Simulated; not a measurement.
# K4Sb4Mn4, PBE: a self-consistent calculation at fixed positions

Program: an electronic-structure code (development build), plane waves with its own PAW datasets. The cell is a crystal's, with a point defect. It was generated, and needn't be a real material.

## Input

Lengths are in Å, energies in eV and positions fractional. Keys for the starting density, mixing and convergence are left out.

```yaml
crystal:
  lattice:
    - [9.2534, 0.066198, -0.17693]
    - [0.033099, 4.65889, -0.119228]
    - [4.471499, -0.176071, 8.203113]
  atoms:
    - { symbol: K, position: [0.175803, 0.492053, 0.663766] }
    - { symbol: K, position: [0.683894, 0.48544, 0.642392] }
    - { symbol: K, position: [0.085383, 0.991129, 0.347169] }
    - { symbol: Sb, position: [0.570118, 0.005283, 0.348026] }
    - { symbol: Sb, position: [0.404448, 0.508857, 0.198883] }
    - { symbol: K, position: [0.897728, 0.498419, 0.20641] }
    - { symbol: Sb, position: [0.350507, 0.998833, 0.801404] }
    - { symbol: Sb, position: [0.850907, 0.007142, 0.796979] }
    - { symbol: Mn, position: [0.003109, 0.025518, 0.994619], spin: 4.5 }
    - { symbol: Mn, position: [0.499909, 0.010986, 0.995634], spin: 4.5 }
    - { symbol: Mn, position: [0.245664, 0.47812, 0.992924], spin: -4.5 }
    - { symbol: Mn, position: [0.743384, 0.511729, 0.993362], spin: -4.5 }
kpoints:
  mp_grid: { grid: [3, 4, 2], shift: [0.0, 0.5, 0.0] }
magnetization:
  spin_polarized: true
scf:
  occupations: { method: gaussian, width: 0.0839 }
hamiltonian:
  pseudopotentials: { kind: paw }
  xc: pbe
basis:
  ecutwfc: 420
```

## Result

- Free energy: -47681.5434 eV per cell, -3973.4619 eV per atom (its zero depends on the PAW datasets)
- Energy extrapolated to zero smearing: -47681.5251 eV per cell
- Valence electrons: 156
- k-points at the start of the run: 12
- Spin: collinear
- Total spin moment of the cell: about 0.0 μB

Electrons near each atom are the smooth valence density's integral over a sphere (radii in Å: K 1.40, Sb 1.40, Mn 1.40). The spheres may overlap, only waves up to 11 Å⁻¹ are summed, and the values aren't ionic charges. The spin moments are the program's own, from other spheres that don't overlap.

| Atom | Electrons | Spin moment, μB |
|---|---|---|
| K 1 | 7.86 | 0.00 |
| K 2 | 7.85 | 0.00 |
| K 3 | 7.85 | 0.00 |
| Sb 4 | 12.91 | 0.01 |
| Sb 5 | 13.11 | -0.01 |
| K 6 | 7.99 | 0.00 |
| Sb 7 | 13.17 | -0.01 |
| Sb 8 | 13.19 | 0.00 |
| Mn 9 | 13.94 | 3.92 |
| Mn 10 | 13.97 | 3.87 |
| Mn 11 | 13.98 | -3.85 |
| Mn 12 | 13.92 | -3.94 |

Long-wave Fourier components of the smooth valence density, as its integral over the cell times exp(-iG·r), in electrons:

| h k l | d, Å | Re | Im |
|---|---|---|---|
| 0 0 1 | 8.279 | 49.8 | 2.94 |
| 1 0 0 | 8.205 | -10.4 | -1.37 |
| 1 0 1 | 7.949 | 0.34 | 6.20 |
| 1 0 -1 | 4.819 | 2.08 | -12.1 |
| 1 0 2 | 4.664 | 1.19 | 0.39 |
| 0 1 0 | 4.654 | 10.2 | -4.51 |
| 2 0 1 | 4.624 | -9.85 | -4.11 |
| 0 1 -1 | 4.147 | -3.13 | -15.9 |
| 0 0 2 | 4.140 | 5.52 | 11.0 |
| 1 1 0 | 4.113 | -1.81 | 2.27 |
| 2 0 0 | 4.103 | 1.01 | 11.5 |
| 1 -1 1 | 4.040 | 9.25 | 1.75 |
| 1 1 1 | 3.994 | 4.44 | -2.27 |
| 1 -1 0 | 3.986 | 0.52 | 4.89 |

This state isn't known to be the ground state.
